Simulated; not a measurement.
# KN2Tb, PBE: a self-consistent calculation at fixed positions

Program: an electronic-structure code (development build), plane waves with its own PAW datasets. The cell is a known structure type with other elements put in, at an estimated volume. It was generated, and needn't be a real material.

## Input

Lengths are in Å, energies in eV and positions fractional. Keys for the starting density, mixing and convergence are left out.

```yaml
crystal:
  lattice:
    - [1.809007, 3.133289, 0.0]
    - [-1.809007, 3.133289, 0.0]
    - [0.0, -2.088856, 6.17912]
  atoms:
    - { symbol: K, position: [0.0, 0.0, 0.0] }
    - { symbol: "N", position: [0.23, 0.23, 0.69] }
    - { symbol: "N", position: [0.77, 0.77, 0.31] }
    - { symbol: Tb, position: [0.5, 0.5, 0.5] }
kpoints:
  mp_grid: { grid: [6, 6, 3], shift: [0.0, 0.0, 0.5] }
magnetization:
  spin_polarized: false
scf:
  occupations: { method: fermi_dirac }
  lower_state_search: "off"
hamiltonian:
  pseudopotentials: { kind: paw }
  xc: pbe
basis:
  ecutwfc: 420
```

## Result

- Free energy: -12245.7523 eV per cell, -3061.4381 eV per atom (its zero depends on the PAW datasets)
- Energy extrapolated to zero smearing: -12245.4500 eV per cell
- Valence electrons: 38
- k-points at the start of the run: 34
- Spin: not polarised

Electrons near each atom are the smooth valence density's integral over a sphere (radii in Å: K 1.40, N 1.02, Tb 1.40). The spheres may overlap, only waves up to 11 Å⁻¹ are summed, and the values aren't ionic charges.

| Atom | Electrons |
|---|---|
| K 1 | 7.91 |
| N 2 | 4.60 |
| N 3 | 4.60 |
| Tb 4 | 16.98 |

Long-wave Fourier components of the smooth valence density, as its integral over the cell times exp(-iG·r), in electrons:

| h k l | d, Å | Re | Im |
|---|---|---|---|
| 0 0 1 | 6.179 | -12.4 | 0.00 |
| 0 0 2 | 3.090 | 11.9 | 0.00 |
| 0 1 0 | 3.090 | -5.70 | 0.00 |
| 1 0 0 | 3.090 | -5.70 | 0.00 |
| 1 1 -1 | 3.090 | -5.70 | 0.00 |
| 0 1 -1 | 2.968 | 9.90 | 0.00 |
| 1 0 -1 | 2.968 | 9.90 | 0.00 |
| 1 1 0 | 2.968 | 9.90 | 0.00 |
| 0 1 1 | 2.596 | 19.9 | 0.00 |
| 1 0 1 | 2.596 | 19.9 | 0.00 |
| 1 1 -2 | 2.596 | 19.9 | 0.00 |
| 0 1 -2 | 2.393 | -2.41 | 0.00 |
| 1 0 -2 | 2.393 | -2.41 | 0.00 |
| 1 1 1 | 2.393 | -2.41 | 0.00 |

This state isn't known to be the ground state.
